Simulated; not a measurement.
# Er2Ni4, PBE: a self-consistent calculation at fixed positions

Program: an electronic-structure code (development build), plane waves with its own PAW datasets. The cell is a known structure type with other elements put in, then strained and with its atoms displaced. It was generated, and needn't be a real material.

## Input

Lengths are in Å, energies in eV and positions fractional. Keys for the starting density, mixing and convergence are left out.

```yaml
crystal:
  lattice:
    - [0.009823, 3.509239, 3.518016]
    - [3.564492, -0.015337, 3.543176]
    - [3.553409, 3.523316, -0.004254]
  atoms:
    - { symbol: Er, position: [0.995817, 0.993347, 0.004489] }
    - { symbol: Er, position: [0.261655, 0.249736, 0.236568] }
    - { symbol: Ni, position: [0.639158, 0.632345, 0.612883] }
    - { symbol: Ni, position: [0.117695, 0.639465, 0.627448] }
    - { symbol: Ni, position: [0.615931, 0.618442, 0.122844] }
    - { symbol: Ni, position: [0.617713, 0.108588, 0.641591] }
kpoints:
  mp_grid: { grid: [5, 5, 5], shift: [0.0, 0.0, 0.5] }
magnetization:
  spin_polarized: false
scf:
  occupations: { method: fermi_dirac }
  lower_state_search: "off"
hamiltonian:
  pseudopotentials: { kind: paw }
  xc: pbe
basis:
  ecutwfc: 420
```

## Result

- Free energy: -47533.2138 eV per cell, -7922.2023 eV per atom (its zero depends on the PAW datasets)
- Energy extrapolated to zero smearing: -47532.6038 eV per cell
- Valence electrons: 116
- k-points at the start of the run: 63
- Spin: not polarised

Electrons near each atom are the smooth valence density's integral over a sphere (radii in Å: Er 1.40, Ni 1.38). The spheres may overlap, only waves up to 11 Å⁻¹ are summed, and the values aren't ionic charges.

| Atom | Electrons |
|---|---|
| Er 1 | 20.13 |
| Er 2 | 20.13 |
| Ni 3 | 17.82 |
| Ni 4 | 17.82 |
| Ni 5 | 17.82 |
| Ni 6 | 17.82 |

Long-wave Fourier components of the smooth valence density, as its integral over the cell times exp(-iG·r), in electrons:

| h k l | d, Å | Re | Im |
|---|---|---|---|
| 0 1 0 | 4.104 | -2.36 | 7.43 |
| 0 0 1 | 4.087 | -2.40 | 4.66 |
| 1 1 1 | 4.080 | -3.03 | -5.48 |
| 1 0 0 | 4.065 | -5.42 | 5.34 |
| 0 1 1 | 3.554 | -1.84 | -1.10 |
| 1 1 0 | 3.533 | -2.04 | 2.27 |
| 1 0 1 | 3.524 | -2.52 | -0.23 |
| 1 2 1 | 2.513 | 25.4 | 0.73 |
| 0 1 -1 | 2.505 | 25.5 | -5.48 |
| 1 -1 0 | 2.503 | 25.5 | -2.46 |
| 1 1 2 | 2.502 | 25.4 | -2.04 |
| 1 0 -1 | 2.498 | 24.9 | -2.78 |
| 2 1 1 | 2.485 | 25.1 | 5.23 |
| 0 2 1 | 2.146 | 27.2 | 25.5 |

This state isn't known to be the ground state.
